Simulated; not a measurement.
# RuO6La2Er, PBE: a self-consistent calculation at fixed positions

Program: an electronic-structure code (development build), plane waves with its own PAW datasets. The cell is a known structure type with other elements put in, then strained and with its atoms displaced. It was generated, and needn't be a real material.

## Input

Lengths are in Å, energies in eV and positions fractional. Keys for the starting density, mixing and convergence are left out.

```yaml
crystal:
  lattice:
    - [0.05081, 4.025986, 4.16002]
    - [4.039173, 0.042966, 4.167864]
    - [4.043712, 4.038369, 0.038427]
  atoms:
    - { symbol: Ru, position: [0.999075, 0.99558, 0.998015], spin: 2.0 }
    - { symbol: O, position: [0.751068, 0.256637, 0.243031] }
    - { symbol: O, position: [0.243431, 0.751544, 0.247433] }
    - { symbol: O, position: [0.261022, 0.735443, 0.749761] }
    - { symbol: O, position: [0.743013, 0.255205, 0.745014] }
    - { symbol: O, position: [0.253442, 0.246521, 0.745982] }
    - { symbol: O, position: [0.752447, 0.747493, 0.247337] }
    - { symbol: La, position: [0.258771, 0.249825, 0.255218] }
    - { symbol: La, position: [0.756529, 0.748968, 0.753123] }
    - { symbol: Er, position: [0.491146, 0.502934, 0.496964], spin: -3.0 }
kpoints:
  mp_grid: { grid: [4, 4, 4], shift: [0.0, 0.5, 0.0] }
magnetization:
  spin_polarized: true
scf:
  occupations: { method: fermi_dirac }
hamiltonian:
  pseudopotentials: { kind: paw }
  xc: pbe
basis:
  ecutwfc: 420
```

## Result

- Free energy: -33879.7187 eV per cell, -3387.9719 eV per atom (its zero depends on the PAW datasets)
- Energy extrapolated to zero smearing: -33879.6460 eV per cell
- Valence electrons: 96
- k-points at the start of the run: 32
- Spin: collinear
- Total spin moment of the cell: about -4.0 μB

Electrons near each atom are the smooth valence density's integral over a sphere (radii in Å: Ru 1.40, O 0.95, La 1.40, Er 1.40). The spheres may overlap, only waves up to 11 Å⁻¹ are summed, and the values aren't ionic charges. The spin moments are the program's own, from other spheres that don't overlap.

| Atom | Electrons | Spin moment, μB |
|---|---|---|
| Ru 1 | 15.62 | -0.54 |
| O 2 | 5.72 | -0.05 |
| O 3 | 5.75 | -0.06 |
| O 4 | 5.75 | -0.06 |
| O 5 | 5.72 | -0.06 |
| O 6 | 5.70 | -0.04 |
| O 7 | 5.69 | -0.04 |
| La 8 | 8.05 | 0.02 |
| La 9 | 8.05 | 0.02 |
| Er 10 | 21.22 | -2.87 |

Long-wave Fourier components of the smooth valence density, as its integral over the cell times exp(-iG·r), in electrons:

| h k l | d, Å | Re | Im |
|---|---|---|---|
| 1 1 1 | 4.734 | -5.21 | -0.43 |
| 0 0 1 | 4.676 | -5.35 | -0.17 |
| 0 1 0 | 4.667 | -6.22 | 0.65 |
| 1 0 0 | 4.655 | -5.82 | -0.89 |
| 1 1 0 | 4.144 | 27.5 | 1.68 |
| 0 1 1 | 4.016 | 27.4 | 0.71 |
| 1 0 1 | 4.010 | 27.3 | 1.57 |
| 1 2 1 | 2.900 | 22.1 | 0.27 |
| 2 1 1 | 2.893 | 22.0 | 0.12 |
| 0 1 -1 | 2.871 | 21.9 | 0.26 |
| 1 0 -1 | 2.868 | 21.9 | 1.34 |
| 1 1 2 | 2.857 | 21.7 | 0.37 |
| 1 -1 0 | 2.818 | 21.4 | 0.12 |
| 2 2 1 | 2.501 | -5.13 | -0.53 |

This state isn't known to be the ground state. An open f shell has many self-consistent states, and a run often ends in a higher one.
